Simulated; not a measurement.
# Ce2O6B2, PBE: a self-consistent calculation at fixed positions

Program: an electronic-structure code (development build), plane waves with its own PAW datasets. The cell is disordered. It was generated, and needn't be a real material.

## Input

Lengths are in Å, energies in eV and positions fractional. Keys for the starting density, mixing and convergence are left out.

```yaml
crystal:
  lattice:
    - [5.923358, 0.757673, -1.15005]
    - [1.399036, 4.568911, 1.020871]
    - [-0.605417, -1.907119, 4.987797]
  atoms:
    - { symbol: Ce, position: [0.642345, 0.982826, 0.468563] }
    - { symbol: Ce, position: [0.169213, 0.385488, 0.788202] }
    - { symbol: O, position: [0.470312, 0.516193, 0.264089] }
    - { symbol: O, position: [0.789117, 0.416582, 0.279005] }
    - { symbol: B, position: [0.475946, 0.721889, 0.814034] }
    - { symbol: B, position: [0.198093, 0.77319, 0.431084] }
    - { symbol: O, position: [0.272719, 0.900735, 0.043764] }
    - { symbol: O, position: [0.866995, 0.847488, 0.007801] }
    - { symbol: O, position: [0.191104, 0.385631, 0.296305] }
    - { symbol: O, position: [0.016695, 0.116501, 0.166219] }
kpoints:
  mp_grid: { grid: [4, 4, 4], shift: [0.5, 0.5, 0.5] }
magnetization:
  spin_polarized: false
scf:
  occupations: { method: fermi_dirac }
  lower_state_search: "off"
hamiltonian:
  pseudopotentials: { kind: paw }
  xc: pbe
basis:
  ecutwfc: 420
```

## Result

- Free energy: -16853.5887 eV per cell, -1685.3589 eV per atom (its zero depends on the PAW datasets)
- Energy extrapolated to zero smearing: -16853.3638 eV per cell
- Valence electrons: 66
- k-points at the start of the run: 32
- Spin: not polarised

Electrons near each atom are the smooth valence density's integral over a sphere (radii in Å: Ce 1.40, O 0.95, B 1.15). The spheres may overlap, only waves up to 11 Å⁻¹ are summed, and the values aren't ionic charges.

| Atom | Electrons |
|---|---|
| Ce 1 | 9.13 |
| Ce 2 | 9.16 |
| O 3 | 5.43 |
| O 4 | 5.39 |
| B 5 | 2.23 |
| B 6 | 2.22 |
| O 7 | 5.49 |
| O 8 | 5.39 |
| O 9 | 5.47 |
| O 10 | 5.34 |

Long-wave Fourier components of the smooth valence density, as its integral over the cell times exp(-iG·r), in electrons:

| h k l | d, Å | Re | Im |
|---|---|---|---|
| 1 0 0 | 5.436 | 3.40 | -6.08 |
| 0 0 1 | 5.065 | 3.17 | -14.7 |
| 0 1 0 | 4.558 | -0.92 | -1.64 |
| 1 0 -1 | 4.402 | 4.45 | -6.09 |
| 1 1 0 | 4.227 | -2.56 | 0.47 |
| 1 1 -1 | 3.820 | 10.7 | 4.60 |
| 0 1 -1 | 3.494 | 7.35 | 1.55 |
| 0 1 1 | 3.291 | -0.14 | 6.76 |
| 1 0 1 | 3.261 | 10.3 | -4.98 |
| 1 -1 0 | 3.043 | 4.94 | 10.1 |
| 1 1 1 | 2.871 | -0.99 | -11.8 |
| 2 1 -1 | 2.853 | -1.18 | 6.82 |
| 1 -1 -1 | 2.763 | 6.94 | -1.30 |
| 2 1 0 | 2.758 | -5.79 | 0.62 |

This state isn't known to be the ground state.
